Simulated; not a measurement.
# HSnSrAl, PBE: a self-consistent calculation at fixed positions

Program: an electronic-structure code (development build), plane waves with its own PAW datasets. The cell is a known structure type with other elements put in, then strained and with its atoms displaced. It was generated, and needn't be a real material.

## Input

Lengths are in Å, energies in eV and positions fractional. Keys for the starting density, mixing and convergence are left out.

```yaml
crystal:
  lattice:
    - [2.237688, 3.797443, 0.012631]
    - [-2.198304, 3.774704, 0.021623]
    - [-0.010621, 0.023362, 5.108097]
  atoms:
    - { symbol: H, position: [0.681824, 0.659765, 0.885128] }
    - { symbol: Sn, position: [0.377562, 0.341592, 0.381759] }
    - { symbol: Sr, position: [0.041668, 0.943382, 0.016337] }
    - { symbol: Al, position: [0.678095, 0.688704, 0.58115] }
kpoints:
  mp_grid: { grid: [5, 5, 4], shift: [0.0, 0.5, 0.0] }
magnetization:
  spin_polarized: false
scf:
  occupations: { method: fermi_dirac }
  lower_state_search: "off"
hamiltonian:
  pseudopotentials: { kind: paw }
  xc: pbe
basis:
  ecutwfc: 420
```

## Result

- Free energy: -10122.9680 eV per cell, -2530.7420 eV per atom (its zero depends on the PAW datasets)
- Energy extrapolated to zero smearing: -10122.9671 eV per cell
- Valence electrons: 28
- k-points at the start of the run: 51
- Spin: not polarised

Electrons near each atom are the smooth valence density's integral over a sphere (radii in Å: H 0.66, Sn 1.40, Sr 1.40, Al 1.40). The spheres may overlap, only waves up to 11 Å⁻¹ are summed, and the values aren't ionic charges.

| Atom | Electrons |
|---|---|
| H 1 | 0.72 |
| Sn 2 | 12.47 |
| Sr 3 | 8.08 |
| Al 4 | 2.26 |

Long-wave Fourier components of the smooth valence density, as its integral over the cell times exp(-iG·r), in electrons:

| h k l | d, Å | Re | Im |
|---|---|---|---|
| 0 0 1 | 5.108 | -2.04 | -7.05 |
| 1 0 0 | 3.845 | -2.25 | -6.71 |
| 0 1 0 | 3.810 | -0.72 | -4.53 |
| 1 1 0 | 3.786 | 2.75 | 8.73 |
| 1 0 1 | 3.073 | 4.16 | 6.37 |
| 1 0 -1 | 3.070 | 13.7 | -0.15 |
| 0 1 1 | 3.066 | 2.38 | 9.05 |
| 1 1 1 | 3.055 | 12.0 | -5.51 |
| 0 1 -1 | 3.042 | 12.7 | 4.49 |
| 1 1 -1 | 3.028 | -0.36 | -5.78 |
| 0 0 2 | 2.554 | 4.41 | 6.68 |
| 1 -1 0 | 2.218 | 8.67 | -3.07 |
| 2 1 0 | 2.204 | 8.16 | -3.89 |
| 1 2 0 | 2.184 | 8.41 | -0.92 |

This state isn't known to be the ground state.
